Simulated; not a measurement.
# Bi4Pr2Au2, PBE: a self-consistent calculation at fixed positions

Program: an electronic-structure code (development build), plane waves with its own PAW datasets. The cell matches entry 1561801 of the Crystallography Open Database, at 1.027 times its volume per atom.

## Input

Lengths are in Å, energies in eV and positions fractional. Keys for the starting density, mixing and convergence are left out.

```yaml
crystal:
  lattice:
    - [4.66121, 0.0, 0.0]
    - [0.0, 4.66121, 0.0]
    - [0.0, 0.0, 9.94908]
  atoms:
    - { symbol: Bi, position: [0.25, 0.25, 0.81824] }
    - { symbol: Bi, position: [0.75, 0.75, 0.18176] }
    - { symbol: Pr, position: [0.75, 0.75, 0.7625] }
    - { symbol: Pr, position: [0.25, 0.25, 0.2375] }
    - { symbol: Bi, position: [0.75, 0.25, 0.5] }
    - { symbol: Bi, position: [0.25, 0.75, 0.5] }
    - { symbol: Au, position: [0.75, 0.25, 0.0] }
    - { symbol: Au, position: [0.25, 0.75, 0.0] }
kpoints:
  mp_grid: { grid: [4, 4, 2], shift: [0.5, 0.5, 0.0] }
magnetization:
  spin_polarized: false
scf:
  occupations: { method: fermi_dirac }
  lower_state_search: "off"
hamiltonian:
  pseudopotentials: { kind: paw }
  xc: pbe
basis:
  ecutwfc: 420
```

## Result

- Free energy: -89757.6983 eV per cell, -11219.7123 eV per atom (its zero depends on the PAW datasets)
- Energy extrapolated to zero smearing: -89757.2548 eV per cell
- Valence electrons: 124
- k-points at the start of the run: 6
- Spin: not polarised

Electrons near each atom are the smooth valence density's integral over a sphere (radii in Å: Bi 1.40, Pr 1.40, Au 1.40). The spheres may overlap, only waves up to 11 Å⁻¹ are summed, and the values aren't ionic charges.

| Atom | Electrons |
|---|---|
| Bi 1 | 12.92 |
| Bi 2 | 12.92 |
| Pr 3 | 10.40 |
| Pr 4 | 10.40 |
| Bi 5 | 12.86 |
| Bi 6 | 12.86 |
| Au 7 | 17.86 |
| Au 8 | 17.86 |

Long-wave Fourier components of the smooth valence density, as its integral over the cell times exp(-iG·r), in electrons:

| h k l | d, Å | Re | Im |
|---|---|---|---|
| 0 0 1 | 9.949 | 21.7 | 0.00 |
| 0 0 2 | 4.974 | 21.4 | 0.00 |
| 0 1 1 | 4.221 | 2.98 | 0.00 |
| 0 1 -1 | 4.221 | -2.98 | 0.00 |
| 1 0 1 | 4.221 | 2.98 | 0.00 |
| 1 0 -1 | 4.221 | -2.98 | 0.00 |
| 0 1 2 | 3.401 | 11.4 | 0.00 |
| 0 1 -2 | 3.401 | -11.4 | 0.00 |
| 1 0 2 | 3.401 | 11.4 | 0.00 |
| 1 0 -2 | 3.401 | -11.4 | 0.00 |
| 0 0 3 | 3.316 | -11.8 | 0.00 |
| 1 1 0 | 3.296 | 12.8 | 0.00 |
| 1 -1 0 | 3.296 | -12.8 | 0.00 |
| 1 1 1 | 3.129 | 0.04 | 0.00 |

This state isn't known to be the ground state.
